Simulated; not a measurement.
# Au2ErSi2, r2SCAN: a self-consistent calculation at fixed positions

Program: an electronic-structure code (development build), plane waves with its own PAW datasets. The cell matches entry 1510395 of the Crystallography Open Database, at 1.046 times its volume per atom.

## Input

Lengths are in Å, energies in eV and positions fractional. Keys for the starting density, mixing and convergence are left out.

```yaml
crystal:
  lattice:
    - [0.0, 4.308145, 0.0]
    - [4.308145, 0.0, 0.0]
    - [2.154073, 2.154073, -5.161856]
  atoms:
    - { symbol: Au, position: [0.75, 0.25, 0.5] }
    - { symbol: Au, position: [0.25, 0.75, 0.5] }
    - { symbol: Er, position: [0.0, 0.0, 0.0] }
    - { symbol: Si, position: [0.39, 0.39, 0.22] }
    - { symbol: Si, position: [0.61, 0.61, 0.78] }
kpoints:
  mp_grid: { grid: [5, 5, 4], shift: [0.0, 0.0, 0.5] }
magnetization:
  spin_polarized: false
scf:
  occupations: { method: fermi_dirac, width: 0.09 }
  lower_state_search: standard
hamiltonian:
  pseudopotentials: { kind: paw }
  xc: r2scan
basis:
  ecutwfc: 500
```

## Result

- Free energy: -39704.6542 eV per cell, -7940.9308 eV per atom (its zero depends on the PAW datasets)
- Energy extrapolated to zero smearing: -39704.4780 eV per cell
- Valence electrons: 68
- k-points at the start of the run: 30
- Spin: not polarised

Electrons near each atom are the smooth valence density's integral over a sphere (radii in Å: Au 1.40, Er 1.40, Si 1.40). The spheres may overlap, only waves up to 11 Å⁻¹ are summed, and the values aren't ionic charges.

| Atom | Electrons |
|---|---|
| Au 1 | 18.01 |
| Au 2 | 18.01 |
| Er 3 | 19.89 |
| Si 4 | 3.54 |
| Si 5 | 3.54 |

Long-wave Fourier components of the smooth valence density, as the integral over the cell of the density times exp(-iG·r), in electrons:

| h k l | d, Å | Re | Im |
|---|---|---|---|
| 0 0 1 | 5.162 | -12.3 | 0.00 |
| 0 1 0 | 3.976 | 13.9 | 0.00 |
| 1 0 0 | 3.976 | 13.9 | 0.00 |
| 0 1 1 | 3.976 | 13.9 | 0.00 |
| 1 0 1 | 3.976 | 13.9 | 0.00 |
| 1 1 1 | 3.046 | -6.94 | 0.00 |
| 1 -1 0 | 3.046 | -6.95 | 0.00 |
| 0 1 -1 | 2.689 | 14.1 | 0.00 |
| 1 0 -1 | 2.689 | 14.1 | 0.00 |
| 0 1 2 | 2.689 | 14.1 | 0.00 |
| 1 0 2 | 2.689 | 14.1 | 0.00 |
| 1 1 0 | 2.623 | 34.0 | 0.00 |
| 1 1 2 | 2.623 | 34.0 | 0.00 |
| 1 -1 1 | 2.623 | 34.0 | 0.00 |

This state isn't known to be the ground state. Spin polarisation was switched off, and a magnetic state may lie much lower.
